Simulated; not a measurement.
# MnO6MoBa2, a composed functional: a self-consistent calculation at fixed positions

Program: an electronic-structure code (development build), plane waves with its own PAW datasets. The cell is disordered. It was generated, and needn't be a real material.

## Input

Lengths are in Å, energies in eV and positions fractional. Keys for the starting density, mixing and convergence are left out.

```yaml
crystal:
  lattice:
    - [5.03461, -0.952896, -0.913224]
    - [0.755361, 5.754557, -0.615837]
    - [1.258911, 0.628375, 4.945671]
  atoms:
    - { symbol: Mn, position: [0.482478, 0.70049, 0.866857] }
    - { symbol: O, position: [0.094306, 0.264237, 0.07305] }
    - { symbol: O, position: [0.03511, 0.917334, 0.165378] }
    - { symbol: O, position: [0.671646, 0.277594, 0.752668] }
    - { symbol: O, position: [0.355148, 0.877253, 0.207696] }
    - { symbol: O, position: [0.744768, 0.768054, 0.2054] }
    - { symbol: O, position: [0.359463, 0.348066, 0.817321] }
    - { symbol: Mo, position: [0.101484, 0.530622, 0.435732] }
    - { symbol: Ba, position: [0.598292, 0.274843, 0.255157] }
    - { symbol: Ba, position: [0.060627, 0.015335, 0.659942] }
kpoints:
  mp_grid: { grid: [4, 3, 4], shift: [0.0, 0.5, 0.0] }
magnetization:
  spin_polarized: false
scf:
  occupations: { method: gaussian, width: 0.0718 }
  lower_state_search: "off"
hamiltonian:
  pseudopotentials: { kind: paw }
  xc: { exchange: { rpbe: 0.9, slater: 0.1 }, correlation: pbe }
basis:
  ecutwfc: 420
```

## Result

- Free energy: -24096.5529 eV per cell, -2409.6553 eV per atom (its zero depends on the PAW datasets)
- Energy extrapolated to zero smearing: -24096.5346 eV per cell
- Valence electrons: 85
- k-points at the start of the run: 26
- Spin: not polarised

Electrons near each atom are the smooth valence density's integral over a sphere (radii in Å: Mn 1.40, O 0.95, Mo 1.40, Ba 1.40). The spheres may overlap, only waves up to 11 Å⁻¹ are summed, and the values aren't ionic charges.

| Atom | Electrons |
|---|---|
| Mn 1 | 14.05 |
| O 2 | 5.44 |
| O 3 | 5.45 |
| O 4 | 5.50 |
| O 5 | 5.47 |
| O 6 | 5.42 |
| O 7 | 5.45 |
| Mo 8 | 12.20 |
| Ba 9 | 7.50 |
| Ba 10 | 7.50 |

Long-wave Fourier components of the smooth valence density, as its integral over the cell times exp(-iG·r), in electrons:

| h k l | d, Å | Re | Im |
|---|---|---|---|
| 0 1 0 | 5.824 | -4.77 | 3.62 |
| 1 0 0 | 5.195 | -2.87 | -9.14 |
| 0 0 1 | 5.130 | 7.58 | -2.96 |
| 1 -1 0 | 3.955 | 3.36 | 7.37 |
| 0 1 1 | 3.954 | 9.51 | -1.35 |
| 1 1 0 | 3.804 | 6.97 | -3.23 |
| 0 1 -1 | 3.753 | 0.63 | 8.45 |
| 1 0 1 | 3.740 | -11.8 | -10.7 |
| 1 0 -1 | 3.566 | -13.3 | 12.5 |
| 1 1 1 | 3.162 | 8.00 | -2.56 |
| 1 -1 1 | 3.133 | 5.17 | 11.9 |
| 1 -1 -1 | 3.131 | 18.1 | 0.72 |
| 1 1 -1 | 2.959 | 0.57 | -22.4 |
| 0 2 0 | 2.912 | -13.1 | 6.78 |

This state isn't known to be the ground state.
